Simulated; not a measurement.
# Cd2Se2, a composed functional: a self-consistent calculation at fixed positions

Program: an electronic-structure code (development build), plane waves with its own PAW datasets. The cell matches entry 9008863 of the Crystallography Open Database, at 1.049 times its volume per atom.

## Input

Lengths are in Å, energies in eV and positions fractional. Keys for the starting density, mixing and convergence are left out.

```yaml
crystal:
  lattice:
    - [4.36859159, 0.0, 0.0]
    - [-2.1842958, 3.78331207, 0.0]
    - [0.0, 0.0, 7.13197976]
  atoms:
    - { symbol: Cd, position: [0.33333, 0.66667, 0.0] }
    - { symbol: Cd, position: [0.66666, 0.33333, 0.5] }
    - { symbol: Se, position: [0.33333, 0.66667, 0.385] }
    - { symbol: Se, position: [0.66666, 0.33333, 0.885] }
kpoints:
  mp_grid: { grid: [5, 5, 3], shift: [0.0, 0.0, 0.0] }
magnetization:
  spin_polarized: false
scf:
  occupations: { method: fermi_dirac }
  lower_state_search: "off"
hamiltonian:
  pseudopotentials: { kind: paw }
  xc:
    exchange: { pbe: { weight: 1.0, kappa: 1.155, mu: 0.1852 } }
    correlation: pbe
basis:
  ecutwfc: 420
```

## Result

- Free energy: -27371.0562 eV per cell, -6842.7641 eV per atom (its zero depends on the PAW datasets)
- Energy extrapolated to zero smearing: -27371.0553 eV per cell
- Valence electrons: 72
- k-points at the start of the run: 10
- Spin: not polarised

Electrons near each atom are the smooth valence density's integral over a sphere (radii in Å: Cd 1.40, Se 1.40). The spheres may overlap, only waves up to 11 Å⁻¹ are summed, and the values aren't ionic charges.

| Atom | Electrons |
|---|---|
| Cd 1 | 18.67 |
| Cd 2 | 18.67 |
| Se 3 | 15.07 |
| Se 4 | 15.07 |

Long-wave Fourier components of the smooth valence density, as its integral over the cell times exp(-iG·r), in electrons:

| h k l | d, Å | Re | Im |
|---|---|---|---|
| 0 1 0 | 3.783 | -27.7 | 0.00 |
| 1 0 0 | 3.783 | -27.7 | 0.00 |
| 1 -1 0 | 3.783 | -27.7 | 0.00 |
| 0 0 2 | 3.566 | 32.7 | 23.9 |
| 0 1 1 | 3.342 | 13.3 | 9.72 |
| 0 1 -1 | 3.342 | -13.3 | 9.72 |
| 1 0 1 | 3.342 | -13.3 | -9.72 |
| 1 0 -1 | 3.342 | 13.3 | -9.72 |
| 1 -1 1 | 3.342 | 13.3 | 9.72 |
| 1 -1 -1 | 3.342 | -13.3 | 9.72 |
| 0 1 2 | 2.595 | -13.3 | -9.72 |
| 0 1 -2 | 2.595 | -13.3 | 9.72 |
| 1 0 2 | 2.595 | -13.3 | -9.72 |
| 1 0 -2 | 2.595 | -13.3 | 9.72 |

This state isn't known to be the ground state.
